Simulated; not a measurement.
# Na2MgC2O6, r2SCAN: a self-consistent calculation at fixed positions

Program: an electronic-structure code (development build), plane waves with its own PAW datasets. The cell is a slab in vacuum. It was generated, and needn't be a real material.

## Input

Lengths are in Å, energies in eV and positions fractional. Keys for the starting density, mixing and convergence are left out.

```yaml
crystal:
  lattice:
    - [4.923125, 0.0, 0.0]
    - [2.603703, -4.344639, 0.0]
    - [0.0, 0.0, 21.36431743]
  atoms:
    - { symbol: Na, position: [0.167512, 0.172558, 0.39785966] }
    - { symbol: Na, position: [0.509713, 0.518592, 0.60214034] }
    - { symbol: Mg, position: [0.84648, 0.836547, 0.49616495] }
    - { symbol: C, position: [0.500038, 0.497169, 0.43984873] }
    - { symbol: C, position: [0.182386, 0.162662, 0.55726457] }
    - { symbol: O, position: [0.201817, 0.708371, 0.43882739] }
    - { symbol: O, position: [0.717371, 0.577637, 0.43999176] }
    - { symbol: O, position: [0.575374, 0.212318, 0.43899347] }
    - { symbol: O, position: [0.448488, 0.961381, 0.55739755] }
    - { symbol: O, position: [0.957438, 0.083768, 0.5565222] }
    - { symbol: O, position: [0.093202, 0.455762, 0.55954544] }
kpoints:
  mp_grid: { grid: [4, 4, 1], shift: [0.0, 0.0, 0.0] }
magnetization:
  spin_polarized: false
scf:
  occupations: { method: fermi_dirac }
  lower_state_search: "off"
hamiltonian:
  pseudopotentials: { kind: paw }
  xc: r2scan
efield:
  axis: 3
  dipole_correction: true
basis:
  ecutwfc: 500
```

## Result

- Free energy: -8823.4950 eV per cell, -802.1359 eV per atom (its zero depends on the PAW datasets)
- Energy extrapolated to zero smearing: -8823.4950 eV per cell
- Valence electrons: 72
- k-points at the start of the run: 10
- Spin: not polarised

Electrons near each atom are the smooth valence density's integral over a sphere (radii in Å: Na 1.40, Mg 1.40, C 1.06, O 0.95). The spheres may overlap, only waves up to 11 Å⁻¹ are summed, and the values aren't ionic charges.

| Atom | Electrons |
|---|---|
| Na 1 | 8.29 |
| Na 2 | 8.26 |
| Mg 3 | 9.55 |
| C 4 | 5.73 |
| C 5 | 6.10 |
| O 6 | 6.01 |
| O 7 | 5.94 |
| O 8 | 6.00 |
| O 9 | 6.18 |
| O 10 | 5.92 |
| O 11 | 5.96 |

Long-wave Fourier components of the smooth valence density, as its integral over the cell times exp(-iG·r), in electrons:

| h k l | d, Å | Re | Im |
|---|---|---|---|
| 0 0 1 | 21.364 | -65.0 | -0.60 |
| 0 0 2 | 10.682 | 46.4 | 1.02 |
| 0 0 3 | 7.121 | -21.8 | -1.12 |
| 0 0 4 | 5.341 | -1.53 | 0.89 |
| 0 1 0 | 4.345 | -1.20 | -1.53 |
| 1 1 0 | 4.343 | 1.08 | -2.05 |
| 0 0 5 | 4.273 | 18.0 | -0.43 |
| 0 1 1 | 4.258 | -1.29 | -1.53 |
| 0 1 -1 | 4.258 | 1.79 | 2.02 |
| 1 1 1 | 4.256 | -0.32 | 2.56 |
| 1 1 -1 | 4.256 | -0.34 | -1.58 |
| 1 0 0 | 4.223 | -0.29 | -2.40 |
| 1 0 1 | 4.143 | -1.56 | -1.12 |
| 1 0 -1 | 4.143 | 0.47 | 3.16 |

This state isn't known to be the ground state.
